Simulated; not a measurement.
# Li5Sn4Na, r2SCAN: a self-consistent calculation at fixed positions

Program: an electronic-structure code (development build), plane waves with its own PAW datasets. The cell is a crystal's, with a point defect. It was generated, and needn't be a real material.

## Input

Lengths are in Å, energies in eV and positions fractional. Keys for the starting density, mixing and convergence are left out.

```yaml
crystal:
  lattice:
    - [4.790098, -0.087793, -0.060434]
    - [-2.47108, 4.174238, -0.002599]
    - [-2.55606, 1.335611, 10.59105]
  atoms:
    - { symbol: Li, position: [0.534413, 0.492046, 0.493226] }
    - { symbol: Li, position: [0.668354, 0.482574, 0.780696] }
    - { symbol: Li, position: [0.957625, 0.039252, 0.818302] }
    - { symbol: Sn, position: [0.839074, 0.304311, 0.333986] }
    - { symbol: Sn, position: [0.707254, 0.336639, 0.02958] }
    - { symbol: Li, position: [0.882124, 0.189266, 0.551883] }
    - { symbol: Sn, position: [0.261819, 0.816201, 0.632957] }
    - { symbol: Na, position: [0.025659, 0.926712, 0.151178] }
    - { symbol: Sn, position: [0.278019, 0.682631, 0.948781] }
    - { symbol: Li, position: [0.161301, 0.883957, 0.428988] }
kpoints:
  mp_grid: { grid: [5, 5, 2], shift: [0.0, 0.5, 0.0] }
magnetization:
  spin_polarized: false
scf:
  occupations: { method: fermi_dirac }
  lower_state_search: "off"
hamiltonian:
  pseudopotentials: { kind: paw }
  xc: r2scan
basis:
  ecutwfc: 500
```

## Result

- Free energy: -26669.3051 eV per cell, -2666.9305 eV per atom (its zero depends on the PAW datasets)
- Energy extrapolated to zero smearing: -26669.2497 eV per cell
- Valence electrons: 80
- k-points at the start of the run: 26
- Spin: not polarised

Electrons near each atom are the smooth valence density's integral over a sphere (radii in Å: Li 1.40, Sn 1.40, Na 1.40). The spheres may overlap, only waves up to 11 Å⁻¹ are summed, and the values aren't ionic charges.

| Atom | Electrons |
|---|---|
| Li 1 | 2.58 |
| Li 2 | 2.68 |
| Li 3 | 2.55 |
| Sn 4 | 12.25 |
| Sn 5 | 12.39 |
| Li 6 | 2.98 |
| Sn 7 | 12.32 |
| Na 8 | 8.33 |
| Sn 9 | 12.34 |
| Li 10 | 3.15 |

Long-wave Fourier components of the smooth valence density, as the integral over the cell of the density times exp(-iG·r), in electrons:

| h k l | d, Å | Re | Im |
|---|---|---|---|
| 0 0 1 | 10.568 | 8.66 | -2.06 |
| 0 0 2 | 5.284 | 12.5 | -2.85 |
| 1 -1 -1 | 4.180 | 2.88 | -0.05 |
| 0 1 0 | 4.102 | -1.94 | 2.22 |
| 1 -1 0 | 4.054 | -25.2 | -8.76 |
| 1 0 0 | 4.027 | 9.10 | -0.41 |
| 0 1 1 | 3.978 | -20.8 | 0.90 |
| 1 0 -1 | 3.977 | -17.2 | 12.5 |
| 1 -1 -2 | 3.740 | 2.34 | 4.29 |
| 0 1 -1 | 3.686 | 8.55 | 1.61 |
| 1 0 1 | 3.581 | 12.3 | -7.52 |
| 0 0 3 | 3.523 | 16.6 | 3.37 |
| 1 -1 1 | 3.484 | -2.49 | -4.81 |
| 1 0 -2 | 3.477 | -1.29 | -2.16 |

This state isn't known to be the ground state.
